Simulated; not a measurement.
# O8TaRb3H, r2SCAN: a self-consistent calculation at fixed positions

Program: an electronic-structure code (development build), plane waves with its own PAW datasets. The cell is a crystal's, with a point defect. It was generated, and needn't be a real material.

## Input

Lengths are in Å, energies in eV and positions fractional. Keys for the starting density, mixing and convergence are left out.

```yaml
crystal:
  lattice:
    - [-3.584107, 3.581082, 4.103664]
    - [3.580638, -3.579075, 4.098874]
    - [3.591479, 3.586447, -4.101909]
  atoms:
    - { symbol: O, position: [0.343873, 0.33791, 0.274743] }
    - { symbol: O, position: [0.654307, 0.922852, 0.996831] }
    - { symbol: O, position: [0.074386, 0.065047, 0.729824] }
    - { symbol: O, position: [0.934415, 0.666021, 0.002206] }
    - { symbol: Ta, position: [0.000207, 0.988837, 1.0e-05] }
    - { symbol: Rb, position: [0.492201, 0.504511, 0.994692] }
    - { symbol: O, position: [0.27547, 0.274333, 0.430162] }
    - { symbol: O, position: [0.732623, 0.156906, 0.003292] }
    - { symbol: O, position: [0.852834, 0.848152, 0.576067] }
    - { symbol: O, position: [0.158968, 0.724369, 0.998906] }
    - { symbol: Rb, position: [0.760844, 0.256629, 0.507966] }
    - { symbol: Rb, position: [0.255093, 0.75291, 0.50563] }
    - { symbol: H, position: [0.347932, 0.013885, 0.025019] }
kpoints:
  mp_grid: { grid: [4, 4, 4], shift: [0.0, 0.5, 0.5] }
magnetization:
  spin_polarized: false
scf:
  occupations: { method: fermi_dirac, width: 0.0226 }
  lower_state_search: "off"
hamiltonian:
  pseudopotentials: { kind: paw }
  xc: r2scan
basis:
  ecutwfc: 500
```

## Result

- Free energy: -24335.5253 eV per cell, -1871.9635 eV per atom (its zero depends on the PAW datasets)
- Energy extrapolated to zero smearing: -24335.5185 eV per cell
- Valence electrons: 89
- k-points at the start of the run: 32
- Spin: not polarised

Electrons near each atom are the smooth valence density's integral over a sphere (radii in Å: O 0.95, Ta 1.40, Rb 1.40, H 0.66). The spheres may overlap, only waves up to 11 Å⁻¹ are summed, and the values aren't ionic charges.

| Atom | Electrons |
|---|---|
| O 1 | 5.73 |
| O 2 | 5.67 |
| O 3 | 5.76 |
| O 4 | 5.75 |
| Ta 5 | 11.05 |
| Rb 6 | 7.48 |
| O 7 | 5.72 |
| O 8 | 5.63 |
| O 9 | 5.74 |
| O 10 | 5.69 |
| Rb 11 | 7.49 |
| Rb 12 | 7.49 |
| H 13 | 0.55 |

Long-wave Fourier components of the smooth valence density, as the integral over the cell of the density times exp(-iG·r), in electrons:

| h k l | d, Å | Re | Im |
|---|---|---|---|
| 1 0 -1 | 5.402 | 10.8 | -0.99 |
| 1 0 0 | 5.399 | 11.4 | -1.60 |
| 0 1 0 | 5.397 | 12.6 | 1.12 |
| 0 1 -1 | 5.396 | 13.0 | 1.49 |
| 0 0 1 | 5.075 | 14.4 | 0.81 |
| 1 -1 0 | 5.065 | 13.2 | -1.09 |
| 1 1 -1 | 4.101 | 0.01 | -0.28 |
| 1 -1 -1 | 3.586 | 2.65 | -0.56 |
| 1 -1 1 | 3.584 | 2.50 | -0.48 |
| 1 1 -2 | 3.190 | 14.1 | 16.7 |
| 1 1 0 | 3.189 | 14.1 | 16.2 |
| 2 0 -1 | 3.189 | 13.4 | -16.5 |
| 0 2 -1 | 3.186 | 14.5 | -16.9 |
| 1 0 -2 | 2.990 | -1.77 | 14.5 |

This state isn't known to be the ground state.
